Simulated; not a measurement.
# Bi2Rh2, PBE0: a self-consistent calculation at fixed positions

Program: an electronic-structure code (development build), plane waves with its own PAW datasets. The cell is a known structure type with other elements put in, then strained and with its atoms displaced. It was generated, and needn't be a real material.

## Input

Lengths are in Å, energies in eV and positions fractional. Keys for the starting density, mixing and convergence are left out.

```yaml
crystal:
  lattice:
    - [4.017846, 0.004513, -0.003019]
    - [-2.005015, 3.468642, -0.000564]
    - [-0.004209, -0.003338, 5.600449]
  atoms:
    - { symbol: Bi, position: [0.321309, 0.666835, 0.234072] }
    - { symbol: Bi, position: [0.655182, 0.298695, 0.798594] }
    - { symbol: Rh, position: [0.054375, 0.954652, 0.994506] }
    - { symbol: Rh, position: [0.05666, 0.982146, 0.470399] }
kpoints:
  mp_grid: { grid: [3, 3, 2], shift: [0, 0, 0] }
magnetization:
  spin_polarized: false
scf:
  occupations: { method: fermi_dirac }
hamiltonian:
  pseudopotentials: { kind: paw }
  xc: pbe0
basis:
  ecutwfc: 420
```

## Result

The hybrid ran on the mesh above. Its free energy and density were then corrected to a 5×5×3 mesh, by adding the change that a PBE run showed between the two meshes.

- Free energy: -37601.9530 eV per cell, -9400.4882 eV per atom (its zero depends on the PAW datasets)
- Valence electrons: 64
- k-points at the start of the run: 10
- Spin: not polarised

Electrons near each atom are the smooth valence density's integral over a sphere (radii in Å: Bi 1.40, Rh 1.40). The spheres may overlap, only waves up to 11 Å⁻¹ are summed, and the values aren't ionic charges.

| Atom | Electrons |
|---|---|
| Bi 1 | 13.21 |
| Bi 2 | 13.10 |
| Rh 3 | 16.98 |
| Rh 4 | 16.49 |

Long-wave Fourier components of the smooth valence density, as its integral over the cell times exp(-iG·r), in electrons:

| h k l | d, Å | Re | Im |
|---|---|---|---|
| 0 0 1 | 5.600 | 5.07 | -2.73 |
| 1 0 0 | 3.481 | 13.6 | -8.96 |
| 1 -1 0 | 3.474 | 9.70 | -12.2 |
| 0 1 0 | 3.471 | 16.2 | 3.96 |
| 1 0 -1 | 2.959 | 12.2 | 3.59 |
| 1 0 1 | 2.954 | -15.0 | -1.02 |
| 1 -1 -1 | 2.953 | -14.0 | -1.01 |
| 0 1 -1 | 2.952 | -15.0 | 0.29 |
| 1 -1 1 | 2.951 | 8.83 | -4.45 |
| 0 1 1 | 2.949 | 12.5 | 0.30 |
| 0 0 2 | 2.800 | 6.48 | 7.21 |
| 1 0 -2 | 2.184 | 20.5 | -5.94 |
| 1 -1 -2 | 2.181 | 13.1 | -10.2 |
| 0 1 -2 | 2.181 | 14.8 | -0.29 |

This state isn't known to be the ground state.
